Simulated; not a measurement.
# CoGa2S4, PBE with spin-orbit coupling: a self-consistent calculation at fixed positions

Program: an electronic-structure code (development build), plane waves with its own PAW datasets. The cell is a known structure type with other elements put in, at an estimated volume. It was generated, and needn't be a real material.

## Input

Lengths are in Å, energies in eV and positions fractional. Keys for the starting density, mixing and convergence are left out.

```yaml
crystal:
  lattice:
    - [3.654372, 0.0, 0.0]
    - [-1.827186, 3.164782, 0.0]
    - [0.0, 0.0, 12.057226]
  atoms:
    - { symbol: Co, position: [0.0, 0.0, 0.5], spin: 3, spin_axis: [0.0, 0.0, 1.0] }
    - { symbol: Ga, position: [0.3333, 0.6667, 0.2092] }
    - { symbol: Ga, position: [0.6667, 0.3333, 0.7908] }
    - { symbol: S, position: [0.3333, 0.6667, 0.8694] }
    - { symbol: S, position: [0.6667, 0.3333, 0.1306] }
    - { symbol: S, position: [0.3333, 0.6667, 0.3927] }
    - { symbol: S, position: [0.6667, 0.3333, 0.6073] }
kpoints:
  mp_grid: { grid: [6, 6, 2], shift: [0.0, 0.0, 0.0] }
magnetization:
  noncollinear: true
  spin_orbit: true
scf:
  occupations: { method: gaussian, width: 0.0124 }
hamiltonian:
  pseudopotentials: { kind: paw_fr }
  xc: pbe
basis:
  ecutwfc: 420
```

## Result

- Free energy: -16304.2280 eV per cell, -2329.1754 eV per atom (its zero depends on the PAW datasets)
- Energy extrapolated to zero smearing: -16304.2278 eV per cell
- Valence electrons: 67
- k-points at the start of the run: 26
- Spin: spinor wavefunctions
- Total spin moment of the cell: about (-1.0, 0.6, 1.7) μB

Electrons near each atom are the smooth valence density's integral over a sphere (radii in Å: Co 1.39, Ga 1.40, S 1.32). The spheres may overlap, only waves up to 11 Å⁻¹ are summed, and the values aren't ionic charges. The spin moments are the program's own, under a smooth weight round each atom that overlaps its neighbours', so an atom can show some of a neighbour's spin and they needn't add up to the total.

| Atom | Electrons | Spin moment (x, y, z), μB |
|---|---|---|
| Co 1 | 16.39 | -0.82, 0.47, 1.42 |
| Ga 2 | 12.37 | -0.01, 0.00, 0.01 |
| Ga 3 | 12.37 | -0.01, 0.00, 0.01 |
| S 4 | 5.41 | -0.01, 0.00, 0.01 |
| S 5 | 5.41 | -0.01, 0.00, 0.01 |
| S 6 | 5.41 | -0.04, 0.02, 0.05 |
| S 7 | 5.41 | -0.04, 0.02, 0.05 |

Long-wave Fourier components of the smooth valence density, as its integral over the cell times exp(-iG·r), in electrons:

| h k l | d, Å | Re | Im |
|---|---|---|---|
| 0 0 1 | 12.057 | -11.4 | 0.00 |
| 0 0 2 | 6.029 | -3.04 | 0.00 |
| 0 0 3 | 4.019 | -30.7 | 0.00 |
| 0 1 0 | 3.165 | -2.21 | 0.00 |
| 1 0 0 | 3.165 | -2.21 | 0.00 |
| 1 -1 0 | 3.165 | -2.23 | 0.00 |
| 0 1 1 | 3.061 | -0.05 | 0.00 |
| 0 1 -1 | 3.061 | -29.5 | 0.00 |
| 1 0 1 | 3.061 | -29.5 | 0.00 |
| 1 0 -1 | 3.061 | -0.05 | 0.00 |
| 1 -1 1 | 3.061 | -0.05 | 0.00 |
| 1 -1 -1 | 3.061 | -29.5 | 0.00 |
| 0 0 4 | 3.014 | 11.9 | 0.00 |
| 1 0 2 | 2.802 | 19.9 | 0.00 |

This state isn't known to be the ground state.
